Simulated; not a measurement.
# WCl6, r2SCAN: a self-consistent calculation at fixed positions

Program: an electronic-structure code (development build), plane waves with its own PAW datasets. The cell is strained, with displaced atoms. It was generated, and needn't be a real material.

## Input

Lengths are in Å, energies in eV and positions fractional. Keys for the starting density, mixing and convergence are left out.

```yaml
crystal:
  lattice:
    - [2.990039, 5.222192, -0.076473]
    - [-2.829076, 5.12926, -0.243072]
    - [-2.73058, 1.510283, 5.352495]
  atoms:
    - { symbol: W, position: [0.037457, 0.972368, 0.016707] }
    - { symbol: Cl, position: [0.394666, 0.813458, 0.233706] }
    - { symbol: Cl, position: [0.772121, 0.131053, 0.259085] }
    - { symbol: Cl, position: [0.088182, 0.559104, 0.241841] }
    - { symbol: Cl, position: [0.61724, 0.217724, 0.745522] }
    - { symbol: Cl, position: [0.225017, 0.84994, 0.718831] }
    - { symbol: Cl, position: [0.939351, 0.418222, 0.735456] }
kpoints:
  mp_grid: { grid: [4, 4, 4], shift: [0.5, 0.0, 0.5] }
magnetization:
  spin_polarized: false
scf:
  occupations: { method: fermi_dirac, width: 0.0402 }
  lower_state_search: "off"
hamiltonian:
  pseudopotentials: { kind: paw }
  xc: r2scan
basis:
  ecutwfc: 500
```

## Result

- Free energy: -16903.5256 eV per cell, -2414.7894 eV per atom (its zero depends on the PAW datasets)
- Energy extrapolated to zero smearing: -16903.5256 eV per cell
- Valence electrons: 56
- k-points at the start of the run: 32
- Spin: not polarised

Electrons near each atom are the smooth valence density's integral over a sphere (radii in Å: W 1.40, Cl 1.28). The spheres may overlap, only waves up to 11 Å⁻¹ are summed, and the values aren't ionic charges.

| Atom | Electrons |
|---|---|
| W 1 | 13.05 |
| Cl 2 | 6.47 |
| Cl 3 | 6.27 |
| Cl 4 | 6.39 |
| Cl 5 | 6.30 |
| Cl 6 | 6.25 |
| Cl 7 | 6.33 |

Long-wave Fourier components of the smooth valence density, as its integral over the cell times exp(-iG·r), in electrons:

| h k l | d, Å | Re | Im |
|---|---|---|---|
| 0 0 1 | 5.474 | 9.78 | -0.96 |
| 1 1 0 | 5.019 | 17.4 | -0.36 |
| 1 0 0 | 4.933 | 13.1 | -2.86 |
| 0 1 1 | 4.673 | 16.0 | -0.12 |
| 0 1 0 | 4.426 | 10.0 | 1.01 |
| 1 0 -1 | 4.318 | 9.94 | -1.90 |
| 1 1 1 | 4.254 | 12.4 | -0.03 |
| 1 1 -1 | 3.317 | 4.05 | -0.50 |
| 1 0 1 | 3.239 | 5.82 | -2.25 |
| 0 1 2 | 3.053 | 8.86 | 0.41 |
| 2 1 0 | 3.008 | -3.19 | -1.19 |
| 1 2 1 | 2.919 | -1.53 | -1.45 |
| 1 -1 -1 | 2.905 | -1.49 | -1.50 |
| 0 1 -1 | 2.851 | 2.08 | 2.86 |

This state isn't known to be the ground state.
